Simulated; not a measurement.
# F2N4H8C2, r2SCAN: a self-consistent calculation at fixed positions

Program: an electronic-structure code (development build), plane waves with its own PAW datasets. The cell is a known structure type with other elements put in, at an estimated volume. It was generated, and needn't be a real material.

## Input

Lengths are in Å, energies in eV and positions fractional. Keys for the starting density, mixing and convergence are left out.

```yaml
crystal:
  lattice:
    - [5.664107, 0.0, 0.0]
    - [0.0, 5.664107, 0.0]
    - [0.0, 0.0, 4.758338]
  atoms:
    - { symbol: F, position: [0.0, 0.5, 0.59622] }
    - { symbol: F, position: [0.5, 0.0, 0.40378] }
    - { symbol: "N", position: [0.14477, 0.64477, 0.17851] }
    - { symbol: "N", position: [0.64477, 0.85523, 0.82149] }
    - { symbol: "N", position: [0.85523, 0.35523, 0.17851] }
    - { symbol: "N", position: [0.35523, 0.14477, 0.82149] }
    - { symbol: H, position: [0.2545, 0.7545, 0.2852] }
    - { symbol: H, position: [0.7545, 0.7455, 0.7148] }
    - { symbol: H, position: [0.7455, 0.2455, 0.2852] }
    - { symbol: H, position: [0.2455, 0.2545, 0.7148] }
    - { symbol: H, position: [0.1426, 0.6426, 0.9656] }
    - { symbol: H, position: [0.6426, 0.8574, 0.0344] }
    - { symbol: H, position: [0.8574, 0.3574, 0.9656] }
    - { symbol: H, position: [0.3574, 0.1426, 0.0344] }
    - { symbol: C, position: [0.0, 0.5, 0.32825] }
    - { symbol: C, position: [0.5, 0.0, 0.67175] }
kpoints:
  mp_grid: { grid: [3, 3, 4], shift: [0.0, 0.0, 0.0] }
magnetization:
  spin_polarized: false
scf:
  occupations: { method: tetrahedron }
  lower_state_search: "off"
hamiltonian:
  pseudopotentials: { kind: paw }
  xc: r2scan
total_charge: -2
basis:
  ecutwfc: 500
```

## Result

- Free energy: -3773.9686 eV per cell, -235.8730 eV per atom (its zero depends on the PAW datasets)
- Valence electrons: 52
- k-points at the start of the run: 9
- Spin: not polarised

Electrons near each atom are the smooth valence density's integral over a sphere (radii in Å: F 0.96, N 1.02, H 0.66, C 1.06). The spheres may overlap, only waves up to 11 Å⁻¹ are summed, and the values aren't ionic charges.

| Atom | Electrons |
|---|---|
| F 1 | 7.00 |
| F 2 | 7.00 |
| N 3 | 5.67 |
| N 4 | 5.67 |
| N 5 | 5.67 |
| N 6 | 5.67 |
| H 7 | 0.96 |
| H 8 | 0.96 |
| H 9 | 0.96 |
| H 10 | 0.96 |
| H 11 | 0.96 |
| H 12 | 0.96 |
| H 13 | 0.96 |
| H 14 | 0.96 |
| C 15 | 5.69 |
| C 16 | 5.69 |

Long-wave Fourier components of the smooth valence density, as its integral over the cell times exp(-iG·r), in electrons:

| h k l | d, Å | Re | Im |
|---|---|---|---|
| 0 0 1 | 4.758 | -3.34 | 0.00 |
| 1 1 0 | 4.005 | -24.4 | 0.00 |
| 1 -1 0 | 4.005 | -24.4 | 0.00 |
| 0 1 1 | 3.643 | 0.00 | 6.36 |
| 0 1 -1 | 3.643 | 0.00 | -6.36 |
| 1 0 1 | 3.643 | 0.00 | -6.36 |
| 1 0 -1 | 3.643 | 0.00 | 6.36 |
| 1 1 1 | 3.064 | 7.94 | -9.71 |
| 1 1 -1 | 3.064 | 7.94 | 9.71 |
| 1 -1 1 | 3.064 | 7.94 | 9.71 |
| 1 -1 -1 | 3.064 | 7.94 | -9.71 |
| 0 2 0 | 2.832 | 8.66 | 0.00 |
| 2 0 0 | 2.832 | 8.66 | 0.00 |
| 1 2 0 | 2.533 | -10.3 | 0.00 |

This state isn't known to be the ground state.
